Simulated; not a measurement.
# Na4As8Co2Ge2, a composed functional: a self-consistent calculation at fixed positions

Program: an electronic-structure code (development build), plane waves with its own PAW datasets. The cell is a known structure type with other elements put in, at an estimated volume. It was generated, and needn't be a real material.

## Input

Lengths are in Å, energies in eV and positions fractional. Keys for the starting density, mixing and convergence are left out.

```yaml
crystal:
  lattice:
    - [6.039109, 0.0, 0.0]
    - [-0.001157, 8.136183, 0.0]
    - [0.0, 0.0, 6.354391]
  atoms:
    - { symbol: Na, position: [0.4842, 0.2504, 0.3212] }
    - { symbol: Na, position: [0.9842, 0.7504, 0.6788] }
    - { symbol: As, position: [0.9246, 0.2229, 0.3818] }
    - { symbol: As, position: [0.4246, 0.7229, 0.6182] }
    - { symbol: As, position: [0.4215, 0.5471, 0.1547] }
    - { symbol: As, position: [0.9215, 0.0471, 0.8453] }
    - { symbol: As, position: [0.3664, 0.9518, 0.2047] }
    - { symbol: As, position: [0.8664, 0.4518, 0.7953] }
    - { symbol: Na, position: [0.9967, 0.4862, 0.1804] }
    - { symbol: Na, position: [0.4967, 0.9862, 0.8196] }
    - { symbol: Co, position: [0.0, 0.0, 0.1855] }
    - { symbol: Co, position: [0.5, 0.5, 0.8145] }
    - { symbol: As, position: [0.8346, 0.7733, 0.2925] }
    - { symbol: As, position: [0.3346, 0.2733, 0.7075] }
    - { symbol: Ge, position: [0.0061, 0.2451, 0.6845] }
    - { symbol: Ge, position: [0.5061, 0.7451, 0.3155] }
kpoints:
  mp_grid: { grid: [3, 3, 3], shift: [0.0, 0.5, 0.5] }
magnetization:
  spin_polarized: false
scf:
  occupations: { method: fermi_dirac }
  lower_state_search: "off"
hamiltonian:
  pseudopotentials: { kind: paw }
  xc: { exchange: r2scan, correlation: pbe }
basis:
  ecutwfc: 500
```

## Result

- Free energy: -63719.3475 eV per cell, -3982.4592 eV per atom (its zero depends on the PAW datasets)
- Energy extrapolated to zero smearing: -63719.1929 eV per cell
- Valence electrons: 218
- k-points at the start of the run: 10
- Spin: not polarised

Electrons near each atom are the smooth valence density's integral over a sphere (radii in Å: Na 1.40, As 1.40, Co 1.39, Ge 1.40). The spheres may overlap, only waves up to 11 Å⁻¹ are summed, and the values aren't ionic charges.

| Atom | Electrons |
|---|---|
| Na 1 | 8.49 |
| Na 2 | 8.49 |
| As 3 | 14.67 |
| As 4 | 14.67 |
| As 5 | 14.68 |
| As 6 | 14.68 |
| As 7 | 14.61 |
| As 8 | 14.61 |
| Na 9 | 8.59 |
| Na 10 | 8.59 |
| Co 11 | 17.10 |
| Co 12 | 17.10 |
| As 13 | 14.65 |
| As 14 | 14.65 |
| Ge 15 | 15.17 |
| Ge 16 | 15.17 |

Long-wave Fourier components of the smooth valence density, as its integral over the cell times exp(-iG·r), in electrons:

| h k l | d, Å | Re | Im |
|---|---|---|---|
| 0 0 1 | 6.354 | -2.06 | 0.00 |
| 0 1 1 | 5.008 | 27.3 | -22.6 |
| 0 1 -1 | 5.008 | -27.3 | 22.6 |
| 1 -1 0 | 4.850 | 29.6 | 28.8 |
| 1 1 0 | 4.849 | 22.6 | -32.2 |
| 1 0 1 | 4.378 | 0.56 | 0.86 |
| 1 0 -1 | 4.378 | -0.56 | -0.86 |
| 0 2 0 | 4.068 | 0.22 | 0.46 |
| 1 -1 1 | 3.855 | 6.60 | -10.1 |
| 1 -1 -1 | 3.855 | 6.60 | -10.1 |
| 1 1 1 | 3.855 | 10.2 | 8.25 |
| 1 1 -1 | 3.855 | 10.2 | 8.25 |
| 0 2 1 | 3.426 | 66.8 | 1.84 |
| 0 2 -1 | 3.426 | 66.8 | 1.84 |

This state isn't known to be the ground state.
